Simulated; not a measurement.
# VK2F6, PBE +U: a self-consistent calculation at fixed positions

Program: an electronic-structure code (development build), plane waves with its own PAW datasets. The cell is a known structure type with other elements put in, at an estimated volume. It was generated, and needn't be a real material.

## Input

Lengths are in Å, energies in eV and positions fractional. Keys for the starting density, mixing and convergence are left out.

```yaml
crystal:
  lattice:
    - [0.0, 4.11615779, 4.11615779]
    - [4.11615779, 0.0, 4.11615779]
    - [4.11615779, 4.11615779, 0.0]
  symmetry: { detect: false, time_reversal: true }
  atoms:
    - { symbol: V, position: [0.0, 0.0, 0.0], spin: 1.0 }
    - { symbol: K, position: [0.25, 0.25, 0.25] }
    - { symbol: K, position: [0.75, 0.75, 0.75] }
    - { symbol: F, position: [0.772200718, 0.227799282, 0.227799282] }
    - { symbol: F, position: [0.227799282, 0.772200718, 0.772200718] }
    - { symbol: F, position: [0.227799282, 0.772200718, 0.227799282] }
    - { symbol: F, position: [0.772200718, 0.227799282, 0.772200718] }
    - { symbol: F, position: [0.227799282, 0.227799282, 0.772200718] }
    - { symbol: F, position: [0.772200718, 0.772200718, 0.227799282] }
kpoints:
  mp_grid: { grid: [4, 4, 4], shift: [0.0, 0.0, 0.0] }
magnetization:
  spin_polarized: true
scf:
  occupations: { method: gaussian, width: 0.0777 }
hamiltonian:
  pseudopotentials: { kind: paw }
  xc: pbe
  hubbard:
    projectors: all-electron-ortho-atomic
    sites: [{ species: V, l: d, u_eff: 3.2 }]
basis:
  ecutwfc: 420
```

## Result

- Free energy: -10845.3808 eV per cell, -1205.0423 eV per atom (its zero depends on the PAW datasets)
- Energy extrapolated to zero smearing: -10845.3808 eV per cell
- Valence electrons: 73
- k-points at the start of the run: 36
- Spin: collinear
- Total spin moment of the cell: about 1.0 μB

Electrons near each atom are the smooth valence density's integral over a sphere (radii in Å: V 1.40, K 1.40, F 0.96). The spheres may overlap, only waves up to 11 Å⁻¹ are summed, and the values aren't ionic charges. The spin moments are the program's own, from other spheres that don't overlap.

| Atom | Electrons | Spin moment, μB |
|---|---|---|
| V 1 | 13.52 | 0.79 |
| K 2 | 7.81 | 0.00 |
| K 3 | 7.81 | 0.00 |
| F 4 | 6.71 | -0.01 |
| F 5 | 6.71 | -0.01 |
| F 6 | 6.71 | 0.01 |
| F 7 | 6.71 | 0.01 |
| F 8 | 6.71 | -0.01 |
| F 9 | 6.71 | -0.01 |

Eigenvalues of the Hubbard occupation matrices (spin up; spin down):

- V 1 3d: 0.18 0.19 0.30 0.31 0.99; 0.12 0.16 0.16 0.27 0.28

Long-wave Fourier components of the smooth valence density, as the integral over the cell of the density times exp(-iG·r), in electrons:

| h k l | d, Å | Re | Im |
|---|---|---|---|
| 0 0 1 | 4.753 | 15.5 | 0.00 |
| 0 1 0 | 4.753 | 15.5 | 0.00 |
| 1 0 0 | 4.753 | 15.5 | 0.00 |
| 1 1 1 | 4.753 | 15.5 | 0.00 |
| 0 1 1 | 4.116 | 9.96 | 0.00 |
| 1 0 1 | 4.116 | 9.87 | 0.00 |
| 1 1 0 | 4.116 | 9.96 | 0.00 |
| 0 1 -1 | 2.911 | 7.76 | 0.00 |
| 1 0 -1 | 2.911 | 7.72 | 0.00 |
| 1 1 2 | 2.911 | 7.76 | 0.00 |
| 1 2 1 | 2.911 | 7.89 | 0.00 |
| 1 -1 0 | 2.911 | 7.76 | 0.00 |
| 2 1 1 | 2.911 | 7.76 | 0.00 |
| 0 1 2 | 2.482 | 5.70 | 0.00 |

This state isn't known to be the ground state.
